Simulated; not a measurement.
# Cl5Y, r2SCAN: a self-consistent calculation at fixed positions

Program: an electronic-structure code (development build), plane waves with its own PAW datasets. The cell is a known structure type with other elements put in, then strained and with its atoms displaced. It was generated, and needn't be a real material.

## Input

Lengths are in Å, energies in eV and positions fractional. Keys for the starting density, mixing and convergence are left out.

```yaml
crystal:
  lattice:
    - [6.321137, -0.002311, 0.00364]
    - [-3.16257, 5.480331, -0.000874]
    - [0.002929, 0.000879, 5.090986]
  atoms:
    - { symbol: Cl, position: [0.330016, 0.658908, 0.995446] }
    - { symbol: Cl, position: [0.676549, 0.339837, 0.017803] }
    - { symbol: "Y", position: [0.992076, 0.996662, 0.994085] }
    - { symbol: Cl, position: [0.494024, 0.990123, 0.514024] }
    - { symbol: Cl, position: [0.498145, 0.495963, 0.482181] }
    - { symbol: Cl, position: [0.007391, 0.513315, 0.505888] }
kpoints:
  mp_grid: { grid: [4, 4, 4], shift: [0.0, 0.0, 0.5] }
magnetization:
  spin_polarized: false
scf:
  occupations: { method: cold, width: 0.2169 }
  lower_state_search: "off"
hamiltonian:
  pseudopotentials: { kind: paw }
  xc: r2scan
basis:
  ecutwfc: 500
```

## Result

- Free energy: -9278.1705 eV per cell, -1546.3617 eV per atom (its zero depends on the PAW datasets)
- Energy extrapolated to zero smearing: -9278.1677 eV per cell
- Valence electrons: 46
- k-points at the start of the run: 32
- Spin: not polarised

Electrons near each atom are the smooth valence density's integral over a sphere (radii in Å: Cl 1.28, Y 1.40). The spheres may overlap, only waves up to 11 Å⁻¹ are summed, and the values aren't ionic charges.

| Atom | Electrons |
|---|---|
| Cl 1 | 6.04 |
| Cl 2 | 6.03 |
| Y 3 | 8.26 |
| Cl 4 | 6.02 |
| Cl 5 | 6.01 |
| Cl 6 | 6.01 |

Long-wave Fourier components of the smooth valence density, as its integral over the cell times exp(-iG·r), in electrons:

| h k l | d, Å | Re | Im |
|---|---|---|---|
| 0 1 0 | 5.479 | -4.33 | 0.83 |
| 1 -1 0 | 5.477 | -3.86 | 0.21 |
| 1 0 0 | 5.474 | -3.50 | -0.03 |
| 0 0 1 | 5.091 | 2.02 | -0.09 |
| 1 -1 1 | 3.731 | 5.62 | -0.18 |
| 0 1 1 | 3.730 | 5.18 | 0.75 |
| 1 0 1 | 3.730 | 6.97 | 1.46 |
| 0 1 -1 | 3.729 | 6.32 | -1.55 |
| 1 -1 -1 | 3.727 | 6.70 | 1.07 |
| 1 0 -1 | 3.726 | 5.88 | 0.15 |
| 1 -2 0 | 3.164 | 8.82 | 0.74 |
| 1 1 0 | 3.162 | 8.85 | 0.53 |
| 2 -1 0 | 3.161 | 8.85 | 0.15 |
| 0 2 0 | 2.740 | 11.0 | 0.20 |

This state isn't known to be the ground state.
